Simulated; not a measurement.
# AgSm, HSE06: a self-consistent calculation at fixed positions

Program: an electronic-structure code (development build), plane waves with its own PAW datasets. The cell matches entry 1509544 of the Crystallography Open Database, at 1.036 times its volume per atom.

## Input

Lengths are in Å, energies in eV and positions fractional. Keys for the starting density, mixing and convergence are left out.

```yaml
crystal:
  lattice:
    - [3.71668598, 0.0, 0.0]
    - [0.0, 3.71668598, 0.0]
    - [0.0, 0.0, 3.71668598]
  atoms:
    - { symbol: Ag, position: [0.0, 0.0, 0.0], spin: 0.0 }
    - { symbol: Sm, position: [0.5, 0.5, 0.5], spin: 5.0 }
kpoints:
  mp_grid: { grid: [3, 3, 3], shift: [0, 0, 0] }
magnetization:
  spin_polarized: true
scf:
  occupations: { method: fermi_dirac }
hamiltonian:
  pseudopotentials: { kind: paw }
  xc: hse06
basis:
  ecutwfc: 420
```

## Result

The hybrid ran on the mesh above. Its free energy and density were then corrected to a 5×5×5 mesh, by adding the change that a PBE run showed between the two meshes.

- Free energy: -15840.8953 eV per cell, -7920.4476 eV per atom (its zero depends on the PAW datasets)
- Valence electrons: 35
- Spin: collinear
- Total spin moment of the cell: about 6.1 μB

Electrons near each atom are the smooth valence density's integral over a sphere (radii in Å: Ag 1.40, Sm 1.40). The spheres may overlap, only waves up to 11 Å⁻¹ are summed, and the values aren't ionic charges. The spin moments are the program's own, from other spheres that don't overlap.

| Atom | Electrons | Spin moment, μB |
|---|---|---|
| Ag 1 | 18.14 | 0.22 |
| Sm 2 | 13.81 | 6.11 |

Long-wave Fourier components of the smooth valence density, as its integral over the cell times exp(-iG·r), in electrons:

| h k l | d, Å | Re | Im |
|---|---|---|---|
| 0 0 1 | 3.717 | 4.02 | 0.00 |
| 0 1 0 | 3.717 | 4.00 | 0.00 |
| 1 0 0 | 3.717 | 4.00 | 0.00 |
| 0 1 1 | 2.628 | 19.1 | 0.00 |
| 0 1 -1 | 2.628 | 19.1 | 0.00 |
| 1 0 1 | 2.628 | 19.1 | 0.00 |
| 1 0 -1 | 2.628 | 19.1 | 0.00 |
| 1 1 0 | 2.628 | 19.1 | 0.00 |
| 1 -1 0 | 2.628 | 19.1 | 0.00 |
| 1 1 1 | 2.146 | 3.12 | 0.00 |
| 1 1 -1 | 2.146 | 3.12 | 0.00 |
| 1 -1 1 | 2.146 | 3.12 | 0.00 |
| 1 -1 -1 | 2.146 | 3.12 | 0.00 |
| 0 0 2 | 1.858 | 12.1 | 0.00 |

This state isn't known to be the ground state. A hybrid can settle in a wrong state on a partly filled d or f shell, so these values are doubtful.
